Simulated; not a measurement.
# Ni2F6Tl2, PBE: a self-consistent calculation at fixed positions

Program: an electronic-structure code (development build), plane waves with its own PAW datasets. The cell is a known structure type with other elements put in, at an estimated volume. It was generated, and needn't be a real material.

## Input

Lengths are in Å, energies in eV and positions fractional. Keys for the starting density, mixing and convergence are left out.

```yaml
crystal:
  lattice:
    - [0.0, 3.99885266, 3.99885266]
    - [3.99885266, 0.0, 3.99885266]
    - [3.99885266, 3.99885266, 0.0]
  atoms:
    - { symbol: Ni, position: [0.0, 0.0, 0.0], spin: 2.0 }
    - { symbol: Ni, position: [0.5, 0.5, 0.5], spin: 2.0 }
    - { symbol: F, position: [0.75, 0.25, 0.25] }
    - { symbol: F, position: [0.25, 0.75, 0.75] }
    - { symbol: F, position: [0.25, 0.75, 0.25] }
    - { symbol: F, position: [0.75, 0.25, 0.75] }
    - { symbol: F, position: [0.25, 0.25, 0.75] }
    - { symbol: F, position: [0.75, 0.75, 0.25] }
    - { symbol: Tl, position: [0.25, 0.25, 0.25] }
    - { symbol: Tl, position: [0.75, 0.75, 0.75] }
kpoints:
  mp_grid: { grid: [4, 4, 4], shift: [0.0, 0.0, 0.0] }
magnetization:
  spin_polarized: true
scf:
  occupations: { method: fermi_dirac }
hamiltonian:
  pseudopotentials: { kind: paw }
  xc: pbe
basis:
  ecutwfc: 420
```

## Result

- Free energy: -39418.2166 eV per cell, -3941.8217 eV per atom (its zero depends on the PAW datasets)
- Energy extrapolated to zero smearing: -39418.2161 eV per cell
- Valence electrons: 104
- k-points at the start of the run: 36 (the crystal's symmetry wasn't imposed)
- Spin: collinear
- Total spin moment of the cell: about 0.0 μB

Electrons near each atom are the smooth valence density's integral over a sphere (radii in Å: Ni 1.38, F 0.96, Tl 1.40). The spheres may overlap, only waves up to 11 Å⁻¹ are summed, and the values aren't ionic charges. The spin moments are the program's own, from other spheres that don't overlap.

| Atom | Electrons | Spin moment, μB |
|---|---|---|
| Ni 1 | 17.70 | -1.54 |
| Ni 2 | 17.70 | 1.54 |
| F 3 | 6.72 | 0.00 |
| F 4 | 6.72 | 0.00 |
| F 5 | 6.72 | 0.00 |
| F 6 | 6.72 | 0.00 |
| F 7 | 6.72 | 0.00 |
| F 8 | 6.72 | 0.00 |
| Tl 9 | 11.12 | 0.00 |
| Tl 10 | 11.12 | 0.00 |

Long-wave Fourier components of the smooth valence density, as its integral over the cell times exp(-iG·r), in electrons:

| h k l | d, Å | Re | Im |
|---|---|---|---|
| 0 1 1 | 3.999 | 24.4 | 0.00 |
| 1 0 1 | 3.999 | 24.4 | 0.00 |
| 1 1 0 | 3.999 | 24.4 | 0.00 |
| 1 2 1 | 2.828 | 28.5 | 0.00 |
| 2 1 1 | 2.828 | 28.5 | 0.00 |
| 0 1 -1 | 2.828 | 28.5 | 0.00 |
| 1 0 -1 | 2.828 | 28.5 | 0.00 |
| 1 1 2 | 2.828 | 28.5 | 0.00 |
| 1 -1 0 | 2.828 | 28.5 | 0.00 |
| 0 0 2 | 2.309 | -14.1 | 0.00 |
| 0 2 0 | 2.309 | -14.1 | 0.00 |
| 2 0 0 | 2.309 | -14.1 | 0.00 |
| 2 2 2 | 2.309 | -14.1 | 0.00 |
| 0 2 2 | 1.999 | 52.6 | 0.00 |

This state isn't known to be the ground state.
